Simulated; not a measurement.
# Co2O2Cl2, LC-ωPBE: a self-consistent calculation at fixed positions

Program: an electronic-structure code (development build), plane waves with its own PAW datasets. The cell is a known structure type with other elements put in, at an estimated volume. It was generated, and needn't be a real material.

## Input

Lengths are in Å, energies in eV and positions fractional. Keys for the starting density, mixing and convergence are left out.

```yaml
crystal:
  lattice:
    - [3.521064, 0.0, 0.0]
    - [0.0, 3.511338, 0.0]
    - [0.0, 0.0, 7.460377]
  atoms:
    - { symbol: Co, position: [0.0, 0.5, 0.07], spin: 3.0 }
    - { symbol: Co, position: [0.5, 0.0, 0.93], spin: 3.0 }
    - { symbol: O, position: [0.0, 0.0, 0.94] }
    - { symbol: O, position: [0.5, 0.5, 0.06] }
    - { symbol: Cl, position: [0.0, 0.0, 0.3] }
    - { symbol: Cl, position: [0.5, 0.5, 0.7] }
kpoints:
  mp_grid: { grid: [5, 5, 3], shift: [0, 0, 0] }
magnetization:
  spin_polarized: true
scf:
  occupations: { method: fermi_dirac }
hamiltonian:
  pseudopotentials: { kind: paw }
  xc: lc_wpbe
basis:
  ecutwfc: 420
```

## Result

- Free energy: -13548.1394 eV per cell, -2258.0232 eV per atom (its zero depends on the PAW datasets)
- Energy extrapolated to zero smearing: -13548.1394 eV per cell
- Valence electrons: 60
- k-points at the start of the run: 18
- Spin: collinear
- Total spin moment of the cell: about 4.0 μB

Electrons near each atom are the smooth valence density's integral over a sphere (radii in Å: Co 1.39, O 0.95, Cl 1.28). The spheres may overlap, only waves up to 11 Å⁻¹ are summed, and the values aren't ionic charges. The spin moments are the program's own, from other spheres that don't overlap.

| Atom | Electrons | Spin moment, μB |
|---|---|---|
| Co 1 | 17.60 | 1.54 |
| Co 2 | 17.60 | 1.54 |
| O 3 | 5.87 | 0.14 |
| O 4 | 5.87 | 0.14 |
| Cl 5 | 6.21 | 0.13 |
| Cl 6 | 6.21 | 0.13 |

Long-wave Fourier components of the smooth valence density, as its integral over the cell times exp(-iG·r), in electrons:

| h k l | d, Å | Re | Im |
|---|---|---|---|
| 0 0 1 | 7.460 | 35.4 | 0.00 |
| 0 0 2 | 3.730 | 17.0 | 0.00 |
| 1 0 1 | 3.184 | 0.00 | -14.6 |
| 1 0 -1 | 3.184 | 0.00 | 14.6 |
| 0 1 1 | 3.177 | 0.00 | 6.86 |
| 0 1 -1 | 3.177 | 0.00 | -6.86 |
| 1 0 2 | 2.561 | 0.00 | -9.06 |
| 1 0 -2 | 2.561 | 0.00 | 9.06 |
| 0 1 2 | 2.557 | 0.00 | 25.9 |
| 0 1 -2 | 2.557 | 0.00 | -25.9 |
| 0 0 3 | 2.487 | 12.8 | 0.00 |
| 1 1 0 | 2.486 | -9.44 | 0.00 |
| 1 -1 0 | 2.486 | -9.44 | 0.00 |
| 1 1 1 | 2.359 | -13.9 | 0.00 |

This state isn't known to be the ground state. A hybrid can settle in a wrong state on a partly filled d or f shell, so these values are doubtful.
